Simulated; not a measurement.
# F10As2, r2SCAN: a self-consistent calculation at fixed positions

Program: an electronic-structure code (development build), plane waves with its own PAW datasets. The cell is strained, with displaced atoms. It was generated, and needn't be a real material.

## Input

Lengths are in Å, energies in eV and positions fractional. Keys for the starting density, mixing and convergence are left out.

```yaml
crystal:
  lattice:
    - [3.049657, 5.177457, -0.00445]
    - [-3.04744, 5.176178, 0.055347]
    - [-0.06646, 0.032659, 6.344187]
  atoms:
    - { symbol: F, position: [0.33291, 0.344628, 0.986169] }
    - { symbol: F, position: [0.667125, 0.67473, 0.487705] }
    - { symbol: F, position: [0.346755, 0.326073, 0.511324] }
    - { symbol: F, position: [0.663229, 0.662914, 0.009977] }
    - { symbol: F, position: [0.149916, 0.176274, 0.245816] }
    - { symbol: F, position: [0.829977, 0.331973, 0.750738] }
    - { symbol: F, position: [0.680172, 0.164807, 0.243245] }
    - { symbol: F, position: [0.835986, 0.827099, 0.75272] }
    - { symbol: F, position: [0.153921, 0.676173, 0.253568] }
    - { symbol: F, position: [0.325427, 0.830829, 0.738317] }
    - { symbol: As, position: [0.345651, 0.337665, 0.248704] }
    - { symbol: As, position: [0.671547, 0.666737, 0.757402] }
kpoints:
  mp_grid: { grid: [4, 4, 3], shift: [0.5, 0.5, 0.0] }
magnetization:
  spin_polarized: false
scf:
  occupations: { method: fermi_dirac }
  lower_state_search: "off"
hamiltonian:
  pseudopotentials: { kind: paw }
  xc: r2scan
basis:
  ecutwfc: 500
```

## Result

- Free energy: -17823.0403 eV per cell, -1485.2534 eV per atom (its zero depends on the PAW datasets)
- Energy extrapolated to zero smearing: -17823.0403 eV per cell
- Valence electrons: 100
- k-points at the start of the run: 24
- Spin: not polarised

Electrons near each atom are the smooth valence density's integral over a sphere (radii in Å: F 0.96, As 1.40). The spheres may overlap, only waves up to 11 Å⁻¹ are summed, and the values aren't ionic charges.

| Atom | Electrons |
|---|---|
| F 1 | 6.80 |
| F 2 | 6.78 |
| F 3 | 6.80 |
| F 4 | 6.87 |
| F 5 | 6.67 |
| F 6 | 6.72 |
| F 7 | 6.71 |
| F 8 | 6.78 |
| F 9 | 6.70 |
| F 10 | 6.69 |
| As 11 | 16.63 |
| As 12 | 17.22 |

Long-wave Fourier components of the smooth valence density, as the integral over the cell of the density times exp(-iG·r), in electrons:

| h k l | d, Å | Re | Im |
|---|---|---|---|
| 0 0 1 | 6.343 | 0.61 | 0.09 |
| 1 0 0 | 5.255 | -18.0 | 1.62 |
| 0 1 0 | 5.252 | -19.2 | 0.55 |
| 1 1 0 | 5.177 | -16.3 | 0.97 |
| 0 1 1 | 4.091 | -29.8 | -0.45 |
| 1 0 -1 | 4.071 | 27.5 | 0.99 |
| 1 1 1 | 4.030 | 28.3 | -1.58 |
| 1 0 1 | 4.022 | -27.0 | 0.47 |
| 0 1 -1 | 4.001 | 27.1 | -0.20 |
| 1 1 -1 | 3.991 | -28.0 | 1.24 |
| 0 0 2 | 3.171 | -30.9 | 0.02 |
| 1 -1 0 | 3.048 | 30.3 | -0.75 |
| 2 1 0 | 3.004 | 30.0 | -3.14 |
| 1 2 0 | 3.002 | 30.0 | -2.64 |

This state isn't known to be the ground state.
